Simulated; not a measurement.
# SrAs2Cu4, r2SCAN: a self-consistent calculation at fixed positions

Program: an electronic-structure code (development build), plane waves with its own PAW datasets. The cell is strained, with displaced atoms. It was generated, and needn't be a real material.

## Input

Lengths are in Å, energies in eV and positions fractional. Keys for the starting density, mixing and convergence are left out.

```yaml
crystal:
  lattice:
    - [2.103445, 3.727462, 0.042059]
    - [-2.171671, 3.766852, -0.020541]
    - [0.139173, -2.474998, 7.999135]
  atoms:
    - { symbol: Sr, position: [0.986659, 0.970943, 0.988296] }
    - { symbol: As, position: [0.259329, 0.259183, 0.754645] }
    - { symbol: As, position: [0.716451, 0.777089, 0.239009] }
    - { symbol: Cu, position: [0.19859, 0.11727, 0.465093] }
    - { symbol: Cu, position: [0.851201, 0.838031, 0.574945] }
    - { symbol: Cu, position: [0.443152, 0.473507, 0.331666] }
    - { symbol: Cu, position: [0.52272, 0.604619, 0.68297] }
kpoints:
  mp_grid: { grid: [5, 5, 3], shift: [0.0, 0.0, 0.0] }
magnetization:
  spin_polarized: false
scf:
  occupations: { method: fermi_dirac }
  lower_state_search: "off"
hamiltonian:
  pseudopotentials: { kind: paw }
  xc: r2scan
basis:
  ecutwfc: 500
```

## Result

- Free energy: -39811.3921 eV per cell, -5687.3417 eV per atom (its zero depends on the PAW datasets)
- Energy extrapolated to zero smearing: -39811.3667 eV per cell
- Valence electrons: 116
- k-points at the start of the run: 38
- Spin: not polarised

Electrons near each atom are the smooth valence density's integral over a sphere (radii in Å: Sr 1.40, As 1.40, Cu 1.40). The spheres may overlap, only waves up to 11 Å⁻¹ are summed, and the values aren't ionic charges.

| Atom | Electrons |
|---|---|
| Sr 1 | 8.09 |
| As 2 | 14.28 |
| As 3 | 14.10 |
| Cu 4 | 18.57 |
| Cu 5 | 18.49 |
| Cu 6 | 18.44 |
| Cu 7 | 18.58 |

Long-wave Fourier components of the smooth valence density, as its integral over the cell times exp(-iG·r), in electrons:

| h k l | d, Å | Re | Im |
|---|---|---|---|
| 0 0 1 | 8.004 | -40.3 | 5.69 |
| 0 0 2 | 4.002 | -12.5 | -4.49 |
| 1 1 -1 | 3.698 | -0.94 | 6.06 |
| 0 1 0 | 3.685 | -1.23 | 10.8 |
| 1 0 0 | 3.656 | -13.4 | -5.29 |
| 0 1 -1 | 3.595 | -3.24 | -4.05 |
| 1 1 0 | 3.583 | -4.64 | -0.88 |
| 1 0 -1 | 3.493 | -0.58 | 2.05 |
| 1 0 1 | 3.179 | 10.7 | 9.28 |
| 1 1 -2 | 3.170 | 0.74 | -7.29 |
| 0 1 1 | 3.144 | 1.32 | -1.59 |
| 0 1 -2 | 2.984 | 7.99 | -0.26 |
| 1 1 1 | 2.963 | 8.74 | 0.30 |
| 1 0 -2 | 2.883 | 9.66 | 1.33 |

This state isn't known to be the ground state.
